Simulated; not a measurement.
# Sr2O6NaOs, BLYP: a self-consistent calculation at fixed positions

Program: an electronic-structure code (development build), plane waves with its own PAW datasets. The cell is a known structure type with other elements put in, at an estimated volume. It was generated, and needn't be a real material.

## Input

Lengths are in Å, energies in eV and positions fractional. Keys for the starting density, mixing and convergence are left out.

```yaml
crystal:
  lattice:
    - [0.0, 4.062676, 4.062676]
    - [4.062676, 0.0, 4.062676]
    - [4.062676, 4.062676, 0.0]
  atoms:
    - { symbol: Sr, position: [0.25, 0.25, 0.25] }
    - { symbol: Sr, position: [0.75, 0.75, 0.75] }
    - { symbol: O, position: [0.7744, 0.2256, 0.2256] }
    - { symbol: O, position: [0.2256, 0.7744, 0.2256] }
    - { symbol: O, position: [0.2256, 0.7744, 0.7744] }
    - { symbol: O, position: [0.7744, 0.2256, 0.7744] }
    - { symbol: O, position: [0.2256, 0.2256, 0.7744] }
    - { symbol: O, position: [0.7744, 0.7744, 0.2256] }
    - { symbol: Na, position: [0.5, 0.5, 0.5] }
    - { symbol: Os, position: [0.0, 0.0, 0.0] }
kpoints:
  mp_grid: { grid: [4, 4, 4], shift: [0.0, 0.0, 0.0] }
magnetization:
  spin_polarized: false
scf:
  occupations: { method: fermi_dirac }
  lower_state_search: "off"
hamiltonian:
  pseudopotentials: { kind: paw }
  xc: blyp
basis:
  ecutwfc: 420
```

## Result

- Free energy: -23433.5439 eV per cell, -2343.3544 eV per atom (its zero depends on the PAW datasets)
- Energy extrapolated to zero smearing: -23433.4696 eV per cell
- Valence electrons: 81
- k-points at the start of the run: 8
- Spin: not polarised

Electrons near each atom are the smooth valence density's integral over a sphere (radii in Å: Sr 1.40, O 0.95, Na 1.40, Os 1.40). The spheres may overlap, only waves up to 11 Å⁻¹ are summed, and the values aren't ionic charges.

| Atom | Electrons |
|---|---|
| Sr 1 | 7.96 |
| Sr 2 | 7.96 |
| O 3 | 5.77 |
| O 4 | 5.77 |
| O 5 | 5.77 |
| O 6 | 5.77 |
| O 7 | 5.77 |
| O 8 | 5.77 |
| Na 9 | 8.75 |
| Os 10 | 16.77 |

Long-wave Fourier components of the smooth valence density, as its integral over the cell times exp(-iG·r), in electrons:

| h k l | d, Å | Re | Im |
|---|---|---|---|
| 0 0 1 | 4.691 | 9.22 | 0.00 |
| 0 1 0 | 4.691 | 9.22 | 0.00 |
| 1 0 0 | 4.691 | 9.22 | 0.00 |
| 1 1 1 | 4.691 | 9.22 | 0.00 |
| 0 1 1 | 4.063 | 17.2 | 0.00 |
| 1 0 1 | 4.063 | 17.2 | 0.00 |
| 1 1 0 | 4.063 | 17.2 | 0.00 |
| 0 1 -1 | 2.873 | 15.7 | 0.00 |
| 1 0 -1 | 2.873 | 15.7 | 0.00 |
| 1 1 2 | 2.873 | 15.7 | 0.00 |
| 1 2 1 | 2.873 | 15.7 | 0.00 |
| 1 -1 0 | 2.873 | 15.7 | 0.00 |
| 2 1 1 | 2.873 | 15.7 | 0.00 |
| 0 1 2 | 2.450 | -0.19 | 0.00 |

This state isn't known to be the ground state.
